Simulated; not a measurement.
# Ru5Gd, PBE: a self-consistent calculation at fixed positions

Program: an electronic-structure code (development build), plane waves with its own PAW datasets. The cell is a known structure type with other elements put in, then strained and with its atoms displaced. It was generated, and needn't be a real material.

## Input

Lengths are in Å, energies in eV and positions fractional. Keys for the starting density, mixing and convergence are left out.

```yaml
crystal:
  lattice:
    - [5.214999, 0.008763, -0.045859]
    - [-2.599911, 4.519545, 0.03567]
    - [-0.03704, 0.011883, 4.246102]
  atoms:
    - { symbol: Ru, position: [0.33983, 0.670118, 0.041448] }
    - { symbol: Ru, position: [0.652812, 0.331563, 0.008494] }
    - { symbol: Gd, position: [0.039203, 0.976983, 0.032379] }
    - { symbol: Ru, position: [0.513267, 0.00698, 0.473428] }
    - { symbol: Ru, position: [0.499703, 0.525045, 0.464163] }
    - { symbol: Ru, position: [0.997462, 0.486905, 0.471185] }
kpoints:
  mp_grid: { grid: [4, 4, 4], shift: [0.5, 0.0, 0.5] }
magnetization:
  spin_polarized: false
scf:
  occupations: { method: fermi_dirac }
  lower_state_search: "off"
hamiltonian:
  pseudopotentials: { kind: paw }
  xc: pbe
basis:
  ecutwfc: 420
```

## Result

- Free energy: -38716.6011 eV per cell, -6452.7669 eV per atom (its zero depends on the PAW datasets)
- Energy extrapolated to zero smearing: -38716.1544 eV per cell
- Valence electrons: 98
- k-points at the start of the run: 32
- Spin: not polarised

Electrons near each atom are the smooth valence density's integral over a sphere (radii in Å: Ru 1.40, Gd 1.40). The spheres may overlap, only waves up to 11 Å⁻¹ are summed, and the values aren't ionic charges.

| Atom | Electrons |
|---|---|
| Ru 1 | 15.62 |
| Ru 2 | 15.38 |
| Gd 3 | 15.96 |
| Ru 4 | 15.51 |
| Ru 5 | 15.60 |
| Ru 6 | 15.45 |

Long-wave Fourier components of the smooth valence density, as its integral over the cell times exp(-iG·r), in electrons:

| h k l | d, Å | Re | Im |
|---|---|---|---|
| 1 0 0 | 4.524 | -13.2 | -2.48 |
| 0 1 0 | 4.524 | -11.0 | 2.45 |
| 1 -1 0 | 4.511 | -11.6 | -2.29 |
| 0 0 1 | 4.246 | 1.06 | -13.6 |
| 1 -1 -1 | 3.120 | 9.40 | -7.97 |
| 1 0 -1 | 3.115 | 11.2 | -5.20 |
| 0 1 1 | 3.105 | 12.7 | 2.68 |
| 0 1 -1 | 3.087 | 8.20 | -0.67 |
| 1 0 1 | 3.077 | 6.91 | -1.86 |
| 1 -1 1 | 3.064 | 12.1 | -6.42 |
| 1 1 0 | 2.615 | 17.4 | -1.68 |
| 2 -1 0 | 2.607 | 15.5 | -6.60 |
| 1 -2 0 | 2.607 | 16.4 | -8.03 |
| 2 0 0 | 2.262 | 22.3 | -4.77 |

This state isn't known to be the ground state.
